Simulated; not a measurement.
# TlAg2PS4, LDA: a self-consistent calculation at fixed positions

Program: an electronic-structure code (development build), plane waves with its own PAW datasets. The cell is a known structure type with other elements put in, at an estimated volume, with no exact symmetry. It was generated, and needn't be a real material.

## Input

Lengths are in Å, energies in eV and positions fractional. Keys for the starting density, mixing and convergence are left out.

```yaml
crystal:
  lattice:
    - [-3.2474468, 3.28346305, 4.14215032]
    - [3.19751785, -3.17952387, 4.01695214]
    - [3.3787073, 3.31078335, -4.057578]
  atoms:
    - { symbol: Tl, position: [0.506475, 0.507295, 0.011225] }
    - { symbol: Ag, position: [0.75175, 0.26394, 0.499565] }
    - { symbol: Ag, position: [0.245212, 0.74491, 0.494674] }
    - { symbol: P, position: [0.007179, 0.004305, 0.002154] }
    - { symbol: S, position: [0.324942, 0.319852, 0.360962] }
    - { symbol: S, position: [0.679746, 0.03499, 0.997055] }
    - { symbol: S, position: [0.967259, 0.956418, 0.64553] }
    - { symbol: S, position: [0.049538, 0.670706, 0.002001] }
kpoints:
  mp_grid: { grid: [4, 4, 4], shift: [0.0, 0.0, 0.5] }
magnetization:
  spin_polarized: false
scf:
  occupations: { method: cold, width: 0.0235 }
  lower_state_search: "off"
hamiltonian:
  pseudopotentials: { kind: paw }
  xc: lda
total_charge: 2
basis:
  ecutwfc: 420
```

## Result

- Free energy: -30282.9359 eV per cell, -3785.3670 eV per atom (its zero depends on the PAW datasets)
- Energy extrapolated to zero smearing: -30282.9359 eV per cell
- Valence electrons: 78
- k-points at the start of the run: 32
- Spin: not polarised

Electrons near each atom are the smooth valence density's integral over a sphere (radii in Å: Tl 1.40, Ag 1.40, P 1.39, S 1.32). The spheres may overlap, only waves up to 11 Å⁻¹ are summed, and the values aren't ionic charges.

| Atom | Electrons |
|---|---|
| Tl 1 | 11.03 |
| Ag 2 | 17.83 |
| Ag 3 | 17.86 |
| P 4 | 5.50 |
| S 5 | 5.28 |
| S 6 | 5.23 |
| S 7 | 5.29 |
| S 8 | 5.24 |

Long-wave Fourier components of the smooth valence density, as its integral over the cell times exp(-iG·r), in electrons:

| h k l | d, Å | Re | Im |
|---|---|---|---|
| 1 0 0 | 5.192 | -1.45 | -0.12 |
| 1 0 -1 | 5.151 | -2.14 | -0.67 |
| 0 1 0 | 5.085 | -4.12 | 0.53 |
| 0 1 -1 | 5.062 | -0.59 | -0.52 |
| 0 0 1 | 4.749 | -15.6 | -1.16 |
| 1 -1 0 | 4.562 | -15.9 | -1.18 |
| 1 1 -1 | 4.078 | -21.1 | 0.78 |
| 1 -1 1 | 3.294 | 28.7 | 1.47 |
| 1 -1 -1 | 3.286 | 28.6 | 1.45 |
| 1 1 0 | 3.108 | 34.1 | 7.43 |
| 2 0 -1 | 3.082 | 33.5 | -8.85 |
| 1 1 -2 | 3.080 | 33.8 | 7.29 |
| 0 2 -1 | 3.001 | 33.6 | -10.3 |
| 1 0 1 | 2.826 | -7.36 | 5.58 |

This state isn't known to be the ground state.
